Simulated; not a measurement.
# F5RePd, PBE: a self-consistent calculation at fixed positions

Program: an electronic-structure code (development build), plane waves with its own PAW datasets. The cell is a crystal's, with a point defect. It was generated, and needn't be a real material.

## Input

Lengths are in Å, energies in eV and positions fractional. Keys for the starting density, mixing and convergence are left out.

```yaml
crystal:
  lattice:
    - [2.459042, 4.236176, 0.004991]
    - [-2.486159, 4.251832, 0.007506]
    - [0.00677, -2.822826, 4.429837]
  atoms:
    - { symbol: F, position: [0.915486, 0.216176, 0.769378] }
    - { symbol: F, position: [0.617124, 0.893101, 0.751131] }
    - { symbol: F, position: [0.772428, 0.38703, 0.230558] }
    - { symbol: F, position: [0.10437, 0.727434, 0.206111] }
    - { symbol: F, position: [0.402627, 0.102252, 0.257661] }
    - { symbol: Re, position: [0.510222, 0.479833, 0.511284] }
    - { symbol: Pd, position: [0.008746, 0.009085, 0.005588] }
kpoints:
  mp_grid: { grid: [5, 5, 4], shift: [0.5, 0.0, 0.5] }
magnetization:
  spin_polarized: false
scf:
  occupations: { method: fermi_dirac }
  lower_state_search: "off"
hamiltonian:
  pseudopotentials: { kind: paw }
  xc: pbe
basis:
  ecutwfc: 420
```

## Result

- Free energy: -21873.5532 eV per cell, -3124.7933 eV per atom (its zero depends on the PAW datasets)
- Energy extrapolated to zero smearing: -21873.4273 eV per cell
- Valence electrons: 68
- k-points at the start of the run: 50
- Spin: not polarised

Electrons near each atom are the smooth valence density's integral over a sphere (radii in Å: F 0.96, Re 1.40, Pd 1.40). The spheres may overlap, only waves up to 11 Å⁻¹ are summed, and the values aren't ionic charges.

| Atom | Electrons |
|---|---|
| F 1 | 6.89 |
| F 2 | 6.76 |
| F 3 | 6.79 |
| F 4 | 6.77 |
| F 5 | 6.83 |
| Re 6 | 13.71 |
| Pd 7 | 18.77 |

Long-wave Fourier components of the smooth valence density, as its integral over the cell times exp(-iG·r), in electrons:

| h k l | d, Å | Re | Im |
|---|---|---|---|
| 0 0 1 | 4.434 | 6.39 | -5.70 |
| 0 1 0 | 4.081 | 8.90 | -5.71 |
| 1 0 0 | 4.059 | 4.90 | 5.88 |
| 1 1 -1 | 4.040 | 1.21 | -0.11 |
| 0 1 -1 | 3.598 | 21.2 | -4.17 |
| 1 0 -1 | 3.587 | 32.3 | -0.11 |
| 1 1 0 | 3.582 | 20.7 | -4.43 |
| 0 1 1 | 2.630 | 16.8 | 5.49 |
| 1 0 1 | 2.622 | 12.4 | -1.53 |
| 1 1 -2 | 2.614 | 16.9 | 6.14 |
| 1 -1 0 | 2.473 | 5.15 | -3.07 |
| 1 2 -1 | 2.462 | 1.40 | -5.49 |
| 2 1 -1 | 2.449 | 6.82 | 4.25 |
| 0 1 -2 | 2.258 | -3.76 | -0.01 |

This state isn't known to be the ground state.
